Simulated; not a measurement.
# Li2Rh2Sn8, LDA: a self-consistent calculation at fixed positions

Program: an electronic-structure code (development build), plane waves with its own PAW datasets. The cell matches entry 1536690 of the Crystallography Open Database, at 1.049 times its volume per atom.

## Input

Lengths are in Å, energies in eV and positions fractional. Keys for the starting density, mixing and convergence are left out.

```yaml
crystal:
  lattice:
    - [0.0, 6.692615, 0.0]
    - [6.692615, 0.0, 0.0]
    - [3.346308, 3.346308, -5.772842]
  atoms:
    - { symbol: Li, position: [0.0, 0.0, 0.0] }
    - { symbol: Li, position: [0.5, 0.5, 0.0] }
    - { symbol: Rh, position: [0.25, 0.25, 0.5] }
    - { symbol: Rh, position: [0.75, 0.75, 0.5] }
    - { symbol: Sn, position: [0.70492, 0.52566, 0.26942] }
    - { symbol: Sn, position: [0.52566, 0.02566, 0.26942] }
    - { symbol: Sn, position: [0.02566, 0.20492, 0.26942] }
    - { symbol: Sn, position: [0.20492, 0.70492, 0.26942] }
    - { symbol: Sn, position: [0.79508, 0.29508, 0.73058] }
    - { symbol: Sn, position: [0.97434, 0.79508, 0.73058] }
    - { symbol: Sn, position: [0.47434, 0.97434, 0.73058] }
    - { symbol: Sn, position: [0.29508, 0.47434, 0.73058] }
kpoints:
  mp_grid: { grid: [3, 3, 3], shift: [0.0, 0.0, 0.0] }
magnetization:
  spin_polarized: false
scf:
  occupations: { method: tetrahedron }
  lower_state_search: "off"
hamiltonian:
  pseudopotentials: { kind: paw }
  xc: lda
basis:
  ecutwfc: 420
```

## Result

- Free energy: -60001.4460 eV per cell, -5000.1205 eV per atom (its zero depends on the PAW datasets)
- Valence electrons: 152
- k-points at the start of the run: 6
- Spin: not polarised

Electrons near each atom are the smooth valence density's integral over a sphere (radii in Å: Li 1.40, Rh 1.40, Sn 1.40). The spheres may overlap, only waves up to 11 Å⁻¹ are summed, and the values aren't ionic charges.

| Atom | Electrons |
|---|---|
| Li 1 | 2.77 |
| Li 2 | 2.77 |
| Rh 3 | 16.24 |
| Rh 4 | 16.24 |
| Sn 5 | 12.25 |
| Sn 6 | 12.25 |
| Sn 7 | 12.25 |
| Sn 8 | 12.25 |
| Sn 9 | 12.25 |
| Sn 10 | 12.25 |
| Sn 11 | 12.25 |
| Sn 12 | 12.25 |

Long-wave Fourier components of the smooth valence density, as its integral over the cell times exp(-iG·r), in electrons:

| h k l | d, Å | Re | Im |
|---|---|---|---|
| 0 0 1 | 5.773 | -36.3 | 0.00 |
| 1 -1 0 | 4.732 | 7.78 | 0.00 |
| 1 1 1 | 4.732 | 7.78 | 0.00 |
| 1 1 0 | 3.660 | -18.0 | 0.00 |
| 1 -1 1 | 3.660 | -18.0 | 0.00 |
| 1 -1 -1 | 3.660 | -18.0 | 0.00 |
| 1 1 2 | 3.660 | -18.0 | 0.00 |
| 0 2 1 | 3.346 | -3.19 | 0.00 |
| 2 0 1 | 3.346 | -3.19 | 0.00 |
| 1 2 1 | 2.897 | 32.0 | 0.00 |
| 1 2 2 | 2.897 | 32.0 | 0.00 |
| 1 -2 0 | 2.897 | -32.0 | 0.00 |
| 1 -2 -1 | 2.897 | -32.0 | 0.00 |
| 2 1 1 | 2.897 | -32.0 | 0.00 |

This state isn't known to be the ground state.
